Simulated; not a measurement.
# Fe4C4O12, PBE +U: a self-consistent calculation at fixed positions

Program: an electronic-structure code (development build), plane waves with its own PAW datasets. The cell matches entry 9015685 of the Crystallography Open Database, at 1.046 times its volume per atom.

## Input

Lengths are in Å, energies in eV and positions fractional. Keys for the starting density, mixing and convergence are left out.

```yaml
crystal:
  lattice:
    - [2.20422538, 1.27261406, 4.22844832]
    - [-2.20422538, 1.27261406, 4.22844832]
    - [0.0, -5.09043595, 8.45689664]
  atoms:
    - { symbol: Fe, position: [0.0, 0.0, 0.0] }
    - { symbol: Fe, position: [0.0, 0.0, 0.5] }
    - { symbol: Fe, position: [0.5, 0.5, 0.25] }
    - { symbol: Fe, position: [0.5, 0.5, 0.75] }
    - { symbol: C, position: [0.25, 0.25, 0.125] }
    - { symbol: C, position: [0.25, 0.25, 0.625] }
    - { symbol: C, position: [0.75, 0.75, 0.375] }
    - { symbol: C, position: [0.75, 0.75, 0.875] }
    - { symbol: O, position: [0.5401, 0.9599, 0.125] }
    - { symbol: O, position: [0.5401, 0.9599, 0.625] }
    - { symbol: O, position: [0.25, 0.5401, 0.47995] }
    - { symbol: O, position: [0.25, 0.5401, 0.97995] }
    - { symbol: O, position: [0.9599, 0.25, 0.27005] }
    - { symbol: O, position: [0.9599, 0.25, 0.77005] }
    - { symbol: O, position: [0.4599, 0.0401, 0.375] }
    - { symbol: O, position: [0.4599, 0.0401, 0.875] }
    - { symbol: O, position: [0.75, 0.4599, 0.02005] }
    - { symbol: O, position: [0.75, 0.4599, 0.52005] }
    - { symbol: O, position: [0.0401, 0.75, 0.22995] }
    - { symbol: O, position: [0.0401, 0.75, 0.72995] }
kpoints:
  mp_grid: { grid: [5, 5, 3], shift: [0.0, 0.0, 0.0] }
magnetization:
  spin_polarized: true
scf:
  occupations: { method: fermi_dirac }
hamiltonian:
  pseudopotentials: { kind: paw }
  xc: pbe
  hubbard:
    projectors: all-electron-ortho-atomic
    sites: [{ species: Fe, l: d, u_eff: 5.55 }]
basis:
  ecutwfc: 420
```

## Result

- Free energy: -25713.7671 eV per cell, -1285.6884 eV per atom (its zero depends on the PAW datasets)
- Energy extrapolated to zero smearing: -25713.7671 eV per cell
- Valence electrons: 152
- k-points at the start of the run: 24
- Spin: collinear, with every site's spin moment under 0.01 μB

Electrons near each atom are the smooth valence density's integral over a sphere (radii in Å: Fe 1.40, C 1.06, O 0.95). The spheres may overlap, only waves up to 11 Å⁻¹ are summed, and the values aren't ionic charges.

| Atom | Electrons |
|---|---|
| Fe 1 | 17.25 |
| Fe 2 | 17.25 |
| Fe 3 | 17.25 |
| Fe 4 | 17.25 |
| C 5 | 6.08 |
| C 6 | 6.08 |
| C 7 | 6.08 |
| C 8 | 6.08 |
| O 9 | 6.11 |
| O 10 | 6.11 |
| O 11 | 6.11 |
| O 12 | 6.11 |
| O 13 | 6.11 |
| O 14 | 6.11 |
| O 15 | 6.11 |
| O 16 | 6.11 |
| O 17 | 6.11 |
| O 18 | 6.11 |
| O 19 | 6.11 |
| O 20 | 6.11 |

Long-wave Fourier components of the smooth valence density, as its integral over the cell times exp(-iG·r), in electrons:

| h k l | d, Å | Re | Im |
|---|---|---|---|
| 1 1 0 | 3.271 | 29.6 | 0.00 |
| 0 1 2 | 3.271 | 29.6 | 0.00 |
| 1 0 2 | 3.271 | 29.6 | 0.00 |
| 2 1 2 | 2.439 | 53.9 | 0.00 |
| 1 2 2 | 2.439 | 53.9 | 0.00 |
| 1 1 4 | 2.439 | 53.9 | 0.00 |
| 0 1 -2 | 2.204 | 23.4 | 0.00 |
| 1 0 -2 | 2.204 | 23.4 | 0.00 |
| 1 -1 0 | 2.204 | 23.4 | 0.00 |
| 2 2 4 | 2.114 | -8.60 | 0.00 |
| 1 2 0 | 1.955 | -28.6 | 0.00 |
| 2 1 0 | 1.955 | 28.6 | 0.00 |
| 2 0 2 | 1.955 | -28.6 | 0.00 |
| 0 2 2 | 1.955 | 28.6 | 0.00 |

This state isn't known to be the ground state.
